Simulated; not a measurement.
# Pt3In2La3, r2SCAN: a self-consistent calculation at fixed positions

Program: an electronic-structure code (development build), plane waves with its own PAW datasets. The cell is a crystal's, with a point defect. It was generated, and needn't be a real material.

## Input

Lengths are in Å, energies in eV and positions fractional. Keys for the starting density, mixing and convergence are left out.

```yaml
crystal:
  lattice:
    - [3.808504, 6.581284, 0.000275]
    - [-3.811427, 6.582972, 0.007758]
    - [-0.00387, 0.002399, 3.94119]
  atoms:
    - { symbol: Pt, position: [0.01892, 0.004622, 0.501965] }
    - { symbol: In, position: [0.250493, 0.753736, 0.987353] }
    - { symbol: In, position: [0.020498, 0.218147, 0.033604] }
    - { symbol: La, position: [0.594729, 0.416008, 0.483509] }
    - { symbol: La, position: [0.415587, 0.996505, 0.516412] }
    - { symbol: La, position: [0.96693, 0.591177, 0.505504] }
    - { symbol: Pt, position: [0.329322, 0.333328, 0.991606] }
    - { symbol: Pt, position: [0.661145, 0.661116, 0.979367] }
kpoints:
  mp_grid: { grid: [3, 3, 5], shift: [0.0, 0.5, 0.5] }
magnetization:
  spin_polarized: false
scf:
  occupations: { method: fermi_dirac }
  lower_state_search: "off"
hamiltonian:
  pseudopotentials: { kind: paw }
  xc: r2scan
basis:
  ecutwfc: 500
```

## Result

- Free energy: -67635.1700 eV per cell, -8454.3963 eV per atom (its zero depends on the PAW datasets)
- Energy extrapolated to zero smearing: -67635.0840 eV per cell
- Valence electrons: 113
- k-points at the start of the run: 23
- Spin: not polarised

Electrons near each atom are the smooth valence density's integral over a sphere (radii in Å: Pt 1.40, In 1.40, La 1.40). The spheres may overlap, only waves up to 11 Å⁻¹ are summed, and the values aren't ionic charges.

| Atom | Electrons |
|---|---|
| Pt 1 | 17.19 |
| In 2 | 11.68 |
| In 3 | 11.80 |
| La 4 | 8.29 |
| La 5 | 8.30 |
| La 6 | 8.27 |
| Pt 7 | 17.05 |
| Pt 8 | 17.21 |

Long-wave Fourier components of the smooth valence density, as its integral over the cell times exp(-iG·r), in electrons:

| h k l | d, Å | Re | Im |
|---|---|---|---|
| 0 1 0 | 6.596 | -4.03 | -0.04 |
| 1 0 0 | 6.593 | 4.90 | -13.0 |
| 1 1 0 | 6.582 | 5.90 | -16.8 |
| 0 0 1 | 3.941 | 14.3 | 1.62 |
| 1 -1 0 | 3.810 | 26.7 | -4.17 |
| 1 2 0 | 3.803 | 24.4 | -3.99 |
| 2 1 0 | 3.802 | 30.6 | -10.3 |
| 0 1 1 | 3.387 | -22.7 | -0.48 |
| 1 0 -1 | 3.385 | -12.9 | -6.86 |
| 1 1 1 | 3.383 | -11.6 | -7.18 |
| 1 0 1 | 3.381 | -12.5 | -12.1 |
| 0 1 -1 | 3.380 | -15.7 | 0.64 |
| 1 1 -1 | 3.380 | -10.2 | -4.35 |
| 0 2 0 | 3.298 | -6.16 | -3.91 |

This state isn't known to be the ground state.
